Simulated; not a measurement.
# NaCrS2, a composed functional: a self-consistent calculation at fixed positions

Program: an electronic-structure code (development build), plane waves with its own PAW datasets. The cell is strained, with displaced atoms. It was generated, and needn't be a real material.

## Input

Lengths are in Å, energies in eV and positions fractional. Keys for the starting density, mixing and convergence are left out.

```yaml
crystal:
  lattice:
    - [3.632273, -0.002073, -0.000516]
    - [-1.817932, 3.145981, 0.0027]
    - [-1.817672, 1.05447, 6.592957]
  atoms:
    - { symbol: Na, position: [0.504544, 0.504311, 0.507117] }
    - { symbol: Cr, position: [0.994044, 0.008923, 0.994436], spin: 3.0 }
    - { symbol: S, position: [0.2669, 0.727669, 0.79456] }
    - { symbol: S, position: [0.734062, 0.267292, 0.196627] }
kpoints:
  mp_grid: { grid: [6, 6, 3], shift: [0, 0, 0] }
magnetization:
  spin_polarized: true
scf:
  occupations: { method: fermi_dirac, width: 0.1481 }
hamiltonian:
  pseudopotentials: { kind: paw }
  xc: { preset: r2scan0, exx: 0.32 }
basis:
  ecutwfc: 500
```

## Result

- Free energy: -6685.4366 eV per cell, -1671.3591 eV per atom (its zero depends on the PAW datasets)
- Energy extrapolated to zero smearing: -6685.4366 eV per cell
- Valence electrons: 35
- k-points at the start of the run: 56
- Spin: collinear
- Total spin moment of the cell: about 3.0 μB

Electrons near each atom are the smooth valence density's integral over a sphere (radii in Å: Na 1.40, Cr 1.40, S 1.32). The spheres may overlap, only waves up to 11 Å⁻¹ are summed, and the values aren't ionic charges. The spin moments are the program's own, from other spheres that don't overlap.

| Atom | Electrons | Spin moment, μB |
|---|---|---|
| Na 1 | 8.27 | 0.00 |
| Cr 2 | 13.07 | 2.96 |
| S 3 | 5.46 | -0.10 |
| S 4 | 5.42 | -0.11 |

Long-wave Fourier components of the smooth valence density, as the integral over the cell of the density times exp(-iG·r), in electrons:

| h k l | d, Å | Re | Im |
|---|---|---|---|
| 0 0 1 | 6.592 | 7.48 | 0.89 |
| 0 0 2 | 3.296 | 11.6 | -0.22 |
| 1 -1 -1 | 3.108 | 2.26 | 0.28 |
| 1 0 0 | 3.105 | 2.13 | 0.54 |
| 0 1 0 | 3.105 | 2.00 | -0.35 |
| 0 1 1 | 2.998 | 10.6 | -0.92 |
| 1 -1 0 | 2.998 | 10.7 | 0.96 |
| 1 0 -1 | 2.996 | 10.7 | 0.30 |
| 1 -1 -2 | 2.656 | 18.6 | 0.47 |
| 1 0 1 | 2.654 | 18.6 | 0.25 |
| 0 1 -1 | 2.652 | 18.5 | -0.71 |
| 0 1 2 | 2.463 | 0.36 | 0.69 |
| 1 -1 1 | 2.461 | 0.12 | 1.30 |
| 1 0 -2 | 2.461 | 0.26 | -0.52 |

This state isn't known to be the ground state. A hybrid can settle in a wrong state on a partly filled d or f shell, so these values are doubtful.
